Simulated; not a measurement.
# Pb16Sb8, PBE: a self-consistent calculation at fixed positions

Program: an electronic-structure code (development build), plane waves with its own PAW datasets. The cell is a crystal's, with a point defect. It was generated, and needn't be a real material.

## Input

Lengths are in Å, energies in eV and positions fractional. Keys for the starting density, mixing and convergence are left out.

```yaml
crystal:
  lattice:
    - [9.340101, 0.029995, 0.024883]
    - [2.307898, -8.351843, 0.004864]
    - [-0.024336, -0.001467, -8.930271]
  atoms:
    - { symbol: Pb, position: [0.189064, 0.14124, 0.380059] }
    - { symbol: Pb, position: [0.202717, 0.155341, 0.894097] }
    - { symbol: Pb, position: [0.725639, 0.142349, 0.37252] }
    - { symbol: Pb, position: [0.685046, 0.144341, 0.874089] }
    - { symbol: Pb, position: [0.284032, 0.873874, 0.139706] }
    - { symbol: Pb, position: [0.29252, 0.870251, 0.609092] }
    - { symbol: Pb, position: [0.803498, 0.835141, 0.107851] }
    - { symbol: Pb, position: [0.781967, 0.858653, 0.627235] }
    - { symbol: Sb, position: [0.059083, 0.79838, 0.381258] }
    - { symbol: Sb, position: [0.052858, 0.788818, 0.875779] }
    - { symbol: Sb, position: [0.56538, 0.794046, 0.386292] }
    - { symbol: Sb, position: [0.573589, 0.817697, 0.869667] }
    - { symbol: Sb, position: [0.444178, 0.203669, 0.128686] }
    - { symbol: Sb, position: [0.459684, 0.207503, 0.636234] }
    - { symbol: Sb, position: [0.963547, 0.22151, 0.136572] }
    - { symbol: Pb, position: [0.97639, 0.160856, 0.661824] }
    - { symbol: Pb, position: [0.367513, 0.508229, 0.389964] }
    - { symbol: Pb, position: [0.358238, 0.481257, 0.890707] }
    - { symbol: Pb, position: [0.86367, 0.504199, 0.381218] }
    - { symbol: Pb, position: [0.88761, 0.509823, 0.877762] }
    - { symbol: Pb, position: [0.111597, 0.47856, 0.131549] }
    - { symbol: Pb, position: [0.119501, 0.491053, 0.619827] }
    - { symbol: Sb, position: [0.612738, 0.509031, 0.138201] }
    - { symbol: Pb, position: [0.591874, 0.510536, 0.633993] }
kpoints:
  mp_grid: { grid: [2, 2, 2], shift: [0.5, 0.5, 0.0] }
magnetization:
  spin_polarized: false
scf:
  occupations: { method: fermi_dirac }
  lower_state_search: "off"
hamiltonian:
  pseudopotentials: { kind: paw }
  xc: pbe
basis:
  ecutwfc: 420
```

## Result

- Free energy: -242374.2073 eV per cell, -10098.9253 eV per atom (its zero depends on the PAW datasets)
- Energy extrapolated to zero smearing: -242373.9916 eV per cell
- Valence electrons: 344
- k-points at the start of the run: 4
- Spin: not polarised

Electrons near each atom are the smooth valence density's integral over a sphere (radii in Å: Pb 1.40, Sb 1.40). The spheres may overlap, only waves up to 11 Å⁻¹ are summed, and the values aren't ionic charges.

| Atom | Electrons |
|---|---|
| Pb 1 | 12.05 |
| Pb 2 | 12.05 |
| Pb 3 | 11.92 |
| Pb 4 | 12.02 |
| Pb 5 | 11.95 |
| Pb 6 | 11.99 |
| Pb 7 | 11.99 |
| Pb 8 | 12.02 |
| Sb 9 | 13.02 |
| Sb 10 | 13.02 |
| Sb 11 | 13.03 |
| Sb 12 | 13.03 |
| Sb 13 | 13.01 |
| Sb 14 | 13.06 |
| Sb 15 | 13.11 |
| Pb 16 | 12.01 |
| Pb 17 | 12.01 |
| Pb 18 | 12.01 |
| Pb 19 | 12.01 |
| Pb 20 | 12.02 |
| Pb 21 | 12.08 |
| Pb 22 | 12.01 |
| Sb 23 | 12.95 |
| Pb 24 | 12.01 |

Long-wave Fourier components of the smooth valence density, as its integral over the cell times exp(-iG·r), in electrons:

| h k l | d, Å | Re | Im |
|---|---|---|---|
| 1 0 0 | 9.011 | 2.12 | -3.40 |
| 0 0 1 | 8.930 | 1.27 | -0.88 |
| 0 1 0 | 8.359 | -5.58 | -0.18 |
| 1 1 0 | 7.136 | -9.83 | 1.68 |
| 1 0 -1 | 6.360 | 5.12 | 5.28 |
| 1 0 1 | 6.326 | 2.32 | -1.86 |
| 0 1 1 | 6.104 | -3.23 | -2.36 |
| 0 1 -1 | 6.102 | -1.69 | -13.0 |
| 1 1 -1 | 5.585 | 1.67 | 7.33 |
| 1 1 1 | 5.564 | -22.5 | -1.69 |
| 1 -1 0 | 5.454 | 11.4 | -0.77 |
| 1 -1 -1 | 4.662 | 2.61 | -5.00 |
| 1 -1 1 | 4.648 | -1.88 | -1.02 |
| 2 0 0 | 4.505 | 8.50 | -15.6 |

This state isn't known to be the ground state.
